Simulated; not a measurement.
# Tb2H6O6, a composed functional: a self-consistent calculation at fixed positions

Program: an electronic-structure code (development build), plane waves with its own PAW datasets. The cell is a slab in vacuum. It was generated, and needn't be a real material.

## Input

Lengths are in Å, energies in eV and positions fractional. Keys for the starting density, mixing and convergence are left out.

```yaml
crystal:
  lattice:
    - [6.176106, 0.0, 0.0]
    - [-0.008052, 3.514379, 0.0]
    - [0.0, 0.0, 21.19950989]
  atoms:
    - { symbol: Tb, position: [0.243342, 0.245249, 0.58521112] }
    - { symbol: Tb, position: [0.250669, 0.750728, 0.41480454] }
    - { symbol: H, position: [0.752494, 0.245339, 0.57269103] }
    - { symbol: H, position: [0.968909, 0.748699, 0.5359768] }
    - { symbol: H, position: [0.964851, 0.254398, 0.46318939] }
    - { symbol: H, position: [0.737511, 0.742471, 0.42399553] }
    - { symbol: H, position: [0.536709, 0.252981, 0.46140664] }
    - { symbol: H, position: [0.526781, 0.74562, 0.53669753] }
    - { symbol: O, position: [0.861205, 0.244358, 0.59904733] }
    - { symbol: O, position: [0.091232, 0.73469, 0.51945592] }
    - { symbol: O, position: [0.987178, 0.259249, 0.41994569] }
    - { symbol: O, position: [0.635096, 0.754123, 0.40095267] }
    - { symbol: O, position: [0.399924, 0.260973, 0.47834512] }
    - { symbol: O, position: [0.505263, 0.747129, 0.57910537] }
kpoints:
  mp_grid: { grid: [3, 5, 1], shift: [0.5, 0.5, 0.0] }
magnetization:
  spin_polarized: false
scf:
  occupations: { method: fermi_dirac }
  lower_state_search: "off"
hamiltonian:
  pseudopotentials: { kind: paw }
  xc: { exchange: { b88: 0.84, pbe: 0.16 }, correlation: lyp }
efield:
  axis: 3
  dipole_correction: true
basis:
  ecutwfc: 420
```

## Result

- Free energy: -23424.9321 eV per cell, -1673.2094 eV per atom (its zero depends on the PAW datasets)
- Energy extrapolated to zero smearing: -23424.6288 eV per cell
- Valence electrons: 80
- k-points at the start of the run: 8
- Spin: not polarised

Electrons near each atom are the smooth valence density's integral over a sphere (radii in Å: Tb 1.40, H 0.66, O 0.95). The spheres may overlap, only waves up to 11 Å⁻¹ are summed, and the values aren't ionic charges.

| Atom | Electrons |
|---|---|
| Tb 1 | 16.79 |
| Tb 2 | 16.79 |
| H 3 | 1.34 |
| H 4 | 1.49 |
| H 5 | 1.18 |
| H 6 | 1.62 |
| H 7 | 1.19 |
| H 8 | 1.23 |
| O 9 | 5.84 |
| O 10 | 6.00 |
| O 11 | 5.85 |
| O 12 | 5.92 |
| O 13 | 5.91 |
| O 14 | 5.88 |

Long-wave Fourier components of the smooth valence density, as its integral over the cell times exp(-iG·r), in electrons:

| h k l | d, Å | Re | Im |
|---|---|---|---|
| 0 0 1 | 21.200 | -69.9 | -0.15 |
| 0 0 2 | 10.600 | 43.4 | 0.25 |
| 0 0 3 | 7.066 | -9.88 | -0.27 |
| 1 0 0 | 6.176 | 0.61 | -26.9 |
| 1 0 1 | 5.930 | -0.52 | 24.8 |
| 1 0 -1 | 5.930 | -0.58 | 23.6 |
| 1 0 2 | 5.336 | 0.34 | -17.6 |
| 1 0 -2 | 5.336 | 0.42 | -16.3 |
| 0 0 4 | 5.300 | -19.5 | 0.22 |
| 1 0 3 | 4.650 | -0.16 | 7.16 |
| 1 0 -3 | 4.650 | -0.19 | 6.91 |
| 0 0 5 | 4.240 | 36.5 | -0.13 |
| 1 0 4 | 4.022 | 0.07 | 3.28 |
| 1 0 -4 | 4.022 | -0.04 | 2.27 |

This state isn't known to be the ground state.
